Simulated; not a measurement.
# CsF6Bi, a composed functional: a self-consistent calculation at fixed positions

Program: an electronic-structure code (development build), plane waves with its own PAW datasets. The cell is strained, with displaced atoms. It was generated, and needn't be a real material.

## Input

Lengths are in Å, energies in eV and positions fractional. Keys for the starting density, mixing and convergence are left out.

```yaml
crystal:
  lattice:
    - [3.992857, 2.296115, 2.774842]
    - [-3.949613, 2.298304, 2.710856]
    - [0.023518, -4.587545, 2.737135]
  atoms:
    - { symbol: Cs, position: [0.452298, 0.497097, 0.496854] }
    - { symbol: F, position: [0.691306, 0.765807, 0.079994] }
    - { symbol: F, position: [0.122557, 0.759727, 0.77275] }
    - { symbol: F, position: [0.811224, 0.110163, 0.721771] }
    - { symbol: F, position: [0.291544, 0.191164, 0.907708] }
    - { symbol: F, position: [0.893232, 0.281396, 0.212204] }
    - { symbol: F, position: [0.204186, 0.886628, 0.274287] }
    - { symbol: Bi, position: [0.016699, 0.023165, 0.978567] }
kpoints:
  mp_grid: { grid: [2, 2, 2], shift: [0, 0, 0] }
magnetization:
  spin_polarized: false
scf:
  occupations: { method: fermi_dirac }
hamiltonian:
  pseudopotentials: { kind: paw }
  xc: { exchange: pbe, correlation: pbe, exx: { coeff: 0.241 } }
basis:
  ecutwfc: 420
```

## Result

The hybrid ran on the mesh above. Its free energy and density were then corrected to a 4×4×4 mesh, by adding the change that a PBE run showed between the two meshes.

- Free energy: -22919.6665 eV per cell, -2864.9583 eV per atom (its zero depends on the PAW datasets)
- Valence electrons: 66
- k-points at the start of the run: 8
- Spin: not polarised

Electrons near each atom are the smooth valence density's integral over a sphere (radii in Å: Cs 1.40, F 0.96, Bi 1.40). The spheres may overlap, only waves up to 11 Å⁻¹ are summed, and the values aren't ionic charges.

| Atom | Electrons |
|---|---|
| Cs 1 | 6.70 |
| F 2 | 6.66 |
| F 3 | 6.83 |
| F 4 | 6.85 |
| F 5 | 6.92 |
| F 6 | 6.74 |
| F 7 | 6.73 |
| Bi 8 | 14.25 |

Long-wave Fourier components of the smooth valence density, as the integral over the cell of the density times exp(-iG·r), in electrons:

| h k l | d, Å | Re | Im |
|---|---|---|---|
| 1 0 0 | 5.314 | 15.6 | -3.81 |
| 0 0 1 | 5.274 | 16.8 | 1.78 |
| 0 1 0 | 5.243 | 17.3 | -0.97 |
| 0 1 -1 | 3.975 | 12.6 | -4.96 |
| 1 0 -1 | 3.973 | 9.07 | -1.09 |
| 1 -1 0 | 3.971 | 11.5 | 0.38 |
| 1 0 1 | 3.550 | 13.1 | 2.23 |
| 1 1 0 | 3.532 | 18.1 | -4.85 |
| 0 1 1 | 3.506 | 15.3 | 2.61 |
| 1 -1 1 | 3.189 | 12.6 | 1.21 |
| 1 1 -1 | 3.177 | 9.14 | -7.97 |
| 1 -1 -1 | 3.156 | 11.7 | -3.29 |
| 1 1 1 | 2.741 | -18.0 | -2.65 |
| 2 0 0 | 2.657 | -6.35 | -0.40 |

This state isn't known to be the ground state.
